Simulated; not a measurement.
# SrAu5, PBE: a self-consistent calculation at fixed positions

Program: an electronic-structure code (development build), plane waves with its own PAW datasets. The cell is strained, with displaced atoms. It was generated, and needn't be a real material.

## Input

Lengths are in Å, energies in eV and positions fractional. Keys for the starting density, mixing and convergence are left out.

```yaml
crystal:
  lattice:
    - [2.772029, 4.814275, 0.046509]
    - [-2.849275, 4.858874, -0.012641]
    - [0.048523, 0.01604, 4.583499]
  atoms:
    - { symbol: Sr, position: [0.036668, 0.984128, 0.983212] }
    - { symbol: Au, position: [0.297607, 0.361326, 0.00662] }
    - { symbol: Au, position: [0.702091, 0.635133, 0.965533] }
    - { symbol: Au, position: [0.48933, 0.492313, 0.479502] }
    - { symbol: Au, position: [0.470144, 0.998373, 0.504428] }
    - { symbol: Au, position: [0.018005, 0.504829, 0.522503] }
kpoints:
  mp_grid: { grid: [4, 4, 4], shift: [0.0, 0.0, 0.0] }
magnetization:
  spin_polarized: false
scf:
  occupations: { method: fermi_dirac }
  lower_state_search: "off"
hamiltonian:
  pseudopotentials: { kind: paw }
  xc: pbe
basis:
  ecutwfc: 420
```

## Result

- Free energy: -69292.7186 eV per cell, -11548.7864 eV per atom (its zero depends on the PAW datasets)
- Energy extrapolated to zero smearing: -69292.6759 eV per cell
- Valence electrons: 105
- k-points at the start of the run: 36
- Spin: not polarised

Electrons near each atom are the smooth valence density's integral over a sphere (radii in Å: Sr 1.40, Au 1.40). The spheres may overlap, only waves up to 11 Å⁻¹ are summed, and the values aren't ionic charges.

| Atom | Electrons |
|---|---|
| Sr 1 | 8.03 |
| Au 2 | 17.99 |
| Au 3 | 17.95 |
| Au 4 | 17.94 |
| Au 5 | 17.87 |
| Au 6 | 18.09 |

Long-wave Fourier components of the smooth valence density, as the integral over the cell of the density times exp(-iG·r), in electrons:

| h k l | d, Å | Re | Im |
|---|---|---|---|
| 0 1 0 | 4.893 | -29.1 | 0.38 |
| 1 1 0 | 4.836 | -24.9 | -0.18 |
| 1 0 0 | 4.826 | -17.9 | -7.34 |
| 0 0 1 | 4.583 | -8.56 | 3.98 |
| 0 1 -1 | 3.370 | 3.86 | 0.94 |
| 1 0 1 | 3.360 | 7.39 | 6.19 |
| 1 1 1 | 3.338 | 7.00 | -5.71 |
| 0 1 1 | 3.321 | -1.50 | -0.52 |
| 1 1 -1 | 3.314 | 1.27 | 3.01 |
| 1 0 -1 | 3.287 | 12.9 | 0.25 |
| 1 2 0 | 2.816 | 15.1 | -5.62 |
| 1 -1 0 | 2.810 | 13.3 | -2.42 |
| 2 1 0 | 2.777 | 13.7 | 3.68 |
| 0 2 0 | 2.447 | 28.8 | 1.14 |

This state isn't known to be the ground state.
